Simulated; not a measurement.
# Ca2Al4, r2SCAN: a self-consistent calculation at fixed positions

Program: an electronic-structure code (development build), plane waves with its own PAW datasets. The cell is a slab in vacuum. It was generated, and needn't be a real material.

## Input

Lengths are in Å, energies in eV and positions fractional. Keys for the starting density, mixing and convergence are left out.

```yaml
crystal:
  lattice:
    - [5.369682, 0.0, 0.0]
    - [-0.138815, 5.764238, 0.0]
    - [0.0, 0.0, 20.01972176]
  atoms:
    - { symbol: Ca, position: [0.929496, 0.19249, 0.47424587] }
    - { symbol: Ca, position: [0.435407, 0.173104, 0.57541868] }
    - { symbol: Al, position: [0.44442, 0.445291, 0.42458133] }
    - { symbol: Al, position: [0.19027, 0.694318, 0.52626088] }
    - { symbol: Al, position: [0.430511, 0.935415, 0.42796913] }
    - { symbol: Al, position: [0.689776, 0.685106, 0.52620697] }
kpoints:
  mp_grid: { grid: [4, 3, 1], shift: [0.0, 0.5, 0.0] }
magnetization:
  spin_polarized: false
scf:
  occupations: { method: fermi_dirac }
  lower_state_search: "off"
hamiltonian:
  pseudopotentials: { kind: paw }
  xc: r2scan
efield:
  axis: 3
  dipole_correction: true
basis:
  ecutwfc: 500
```

## Result

- Free energy: -5802.5237 eV per cell, -967.0873 eV per atom (its zero depends on the PAW datasets)
- Energy extrapolated to zero smearing: -5802.4495 eV per cell
- Valence electrons: 32
- k-points at the start of the run: 7
- Spin: not polarised

Electrons near each atom are the smooth valence density's integral over a sphere (radii in Å: Ca 1.40, Al 1.40). The spheres may overlap, only waves up to 11 Å⁻¹ are summed, and the values aren't ionic charges.

| Atom | Electrons |
|---|---|
| Ca 1 | 8.42 |
| Ca 2 | 8.37 |
| Al 3 | 1.84 |
| Al 4 | 1.95 |
| Al 5 | 1.87 |
| Al 6 | 1.94 |

Long-wave Fourier components of the smooth valence density, as the integral over the cell of the density times exp(-iG·r), in electrons:

| h k l | d, Å | Re | Im |
|---|---|---|---|
| 0 0 1 | 20.020 | -29.3 | 1.20 |
| 0 0 2 | 10.010 | 22.4 | -2.10 |
| 0 0 3 | 6.673 | -13.7 | 2.35 |
| 0 1 0 | 5.764 | 5.03 | -10.7 |
| 0 1 1 | 5.539 | -3.29 | 10.9 |
| 0 1 -1 | 5.539 | -5.98 | 8.94 |
| 1 0 0 | 5.368 | -3.42 | -1.09 |
| 1 0 1 | 5.185 | 3.61 | -2.19 |
| 1 0 -1 | 5.185 | 1.02 | 3.45 |
| 0 0 4 | 5.005 | 5.76 | -1.62 |
| 0 1 2 | 4.995 | 1.43 | -9.44 |
| 0 1 -2 | 4.995 | 5.67 | -6.17 |
| 1 0 2 | 4.731 | -1.88 | 5.81 |
| 1 0 -2 | 4.731 | 2.94 | -4.73 |

This state isn't known to be the ground state.
